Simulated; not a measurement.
# PSrS4Zn, a composed functional: a self-consistent calculation at fixed positions

Program: an electronic-structure code (development build), plane waves with its own PAW datasets. The cell is a known structure type with other elements put in, at an estimated volume, with no exact symmetry. It was generated, and needn't be a real material.

## Input

Lengths are in Å, energies in eV and positions fractional. Keys for the starting density, mixing and convergence are left out.

```yaml
crystal:
  lattice:
    - [-0.00293369, 6.10129123, 0.00859187]
    - [6.10709386, -0.00293369, 0.00587037]
    - [3.04751967, 3.042505, -4.73403696]
  atoms:
    - { symbol: P, position: [0.785644, 0.251209, 0.490682] }
    - { symbol: Sr, position: [0.523907, 0.476648, 0.999558] }
    - { symbol: S, position: [0.373323, 0.926699, 0.742207] }
    - { symbol: S, position: [0.085592, 0.202036, 0.211098] }
    - { symbol: S, position: [0.872605, 0.38789, 0.714201] }
    - { symbol: S, position: [0.658445, 0.606772, 0.267248] }
    - { symbol: Zn, position: [0.02409, 0.011959, 0.011439] }
kpoints:
  mp_grid: { grid: [4, 4, 4], shift: [0.0, 0.5, 0.5] }
magnetization:
  spin_polarized: false
scf:
  occupations: { method: fermi_dirac }
  lower_state_search: "off"
hamiltonian:
  pseudopotentials: { kind: paw }
  xc: { exchange: slater, correlation: vwn5 }
basis:
  ecutwfc: 420
```

## Result

- Free energy: -10898.6107 eV per cell, -1556.9444 eV per atom (its zero depends on the PAW datasets)
- Energy extrapolated to zero smearing: -10898.5505 eV per cell
- Valence electrons: 51
- k-points at the start of the run: 32
- Spin: not polarised

Electrons near each atom are the smooth valence density's integral over a sphere (radii in Å: P 1.39, Sr 1.40, S 1.32, Zn 1.40). The spheres may overlap, only waves up to 11 Å⁻¹ are summed, and the values aren't ionic charges.

| Atom | Electrons |
|---|---|
| P 1 | 4.78 |
| Sr 2 | 8.42 |
| S 3 | 5.24 |
| S 4 | 5.63 |
| S 5 | 5.44 |
| S 6 | 5.27 |
| Zn 7 | 11.31 |

Long-wave Fourier components of the smooth valence density, as its integral over the cell times exp(-iG·r), in electrons:

| h k l | d, Å | Re | Im |
|---|---|---|---|
| 0 1 0 | 5.139 | 1.39 | -7.54 |
| 1 0 0 | 5.138 | 5.12 | 4.24 |
| 0 1 1 | 5.130 | 3.63 | 2.89 |
| 1 0 1 | 5.124 | 4.62 | -7.41 |
| 0 0 1 | 4.741 | 13.3 | -0.77 |
| 1 -1 0 | 4.318 | 12.2 | -2.40 |
| 1 1 1 | 4.314 | 13.0 | -2.00 |
| 1 1 0 | 3.196 | 13.3 | -13.8 |
| 1 -1 -1 | 3.194 | 14.0 | 9.14 |
| 1 -1 1 | 3.192 | 18.4 | -12.8 |
| 1 1 2 | 3.186 | 14.6 | 7.78 |
| 0 2 1 | 3.054 | 4.89 | 2.42 |
| 2 0 1 | 3.051 | 4.39 | -6.47 |
| 1 0 -1 | 2.810 | 3.00 | -1.21 |

This state isn't known to be the ground state.
